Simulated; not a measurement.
# Ba3SiGaAl2, RPBE: a self-consistent calculation at fixed positions

Program: an electronic-structure code (development build), plane waves with its own PAW datasets. The cell is a crystal's, with a point defect. It was generated, and needn't be a real material.

## Input

Lengths are in Å, energies in eV and positions fractional. Keys for the starting density, mixing and convergence are left out.

```yaml
crystal:
  lattice:
    - [-0.209135, 0.055837, 5.223496]
    - [4.26997, -0.015824, -0.173037]
    - [2.202722, 9.528426, -2.590736]
  atoms:
    - { symbol: Ba, position: [0.022836, 0.514232, 0.991964] }
    - { symbol: Si, position: [0.382273, 0.646497, 0.749296] }
    - { symbol: Ga, position: [0.627033, 0.365664, 0.27205] }
    - { symbol: Al, position: [0.433847, 0.092934, 0.854888] }
    - { symbol: Al, position: [0.5097, 0.998539, 0.115727] }
    - { symbol: Ba, position: [0.185182, 0.799477, 0.377466] }
    - { symbol: Ba, position: [0.824721, 0.183865, 0.638061] }
kpoints:
  mp_grid: { grid: [4, 4, 2], shift: [0.0, 0.0, 0.0] }
magnetization:
  spin_polarized: false
scf:
  occupations: { method: fermi_dirac }
  lower_state_search: "off"
hamiltonian:
  pseudopotentials: { kind: paw }
  xc: rpbe
basis:
  ecutwfc: 420
```

## Result

- Free energy: -23387.3128 eV per cell, -3341.0447 eV per atom (its zero depends on the PAW datasets)
- Energy extrapolated to zero smearing: -23387.2253 eV per cell
- Valence electrons: 53
- k-points at the start of the run: 20
- Spin: not polarised

Electrons near each atom are the smooth valence density's integral over a sphere (radii in Å: Ba 1.40, Si 1.40, Ga 1.40, Al 1.40). The spheres may overlap, only waves up to 11 Å⁻¹ are summed, and the values aren't ionic charges.

| Atom | Electrons |
|---|---|
| Ba 1 | 7.43 |
| Si 2 | 3.35 |
| Ga 3 | 12.01 |
| Al 4 | 2.30 |
| Al 5 | 2.09 |
| Ba 6 | 7.39 |
| Ba 7 | 7.41 |

Long-wave Fourier components of the smooth valence density, as its integral over the cell times exp(-iG·r), in electrons:

| h k l | d, Å | Re | Im |
|---|---|---|---|
| 0 0 1 | 9.562 | -1.35 | -7.41 |
| 1 0 0 | 5.054 | -1.32 | 4.56 |
| 1 0 -1 | 5.000 | -0.46 | -8.38 |
| 0 0 2 | 4.781 | -8.15 | 3.72 |
| 0 1 0 | 4.163 | -7.53 | -6.25 |
| 0 1 1 | 4.152 | -7.09 | 6.50 |
| 1 0 1 | 4.077 | 4.03 | 4.61 |
| 1 0 -2 | 3.992 | 5.66 | -5.73 |
| 0 1 -1 | 3.552 | -2.13 | -5.01 |
| 0 1 2 | 3.531 | -3.09 | 4.28 |
| 1 -1 -1 | 3.436 | 14.2 | 0.33 |
| 1 -1 0 | 3.253 | -11.4 | -8.01 |
| 1 -1 -2 | 3.214 | -11.5 | 8.20 |
| 0 0 3 | 3.188 | 12.7 | 6.73 |

This state isn't known to be the ground state.
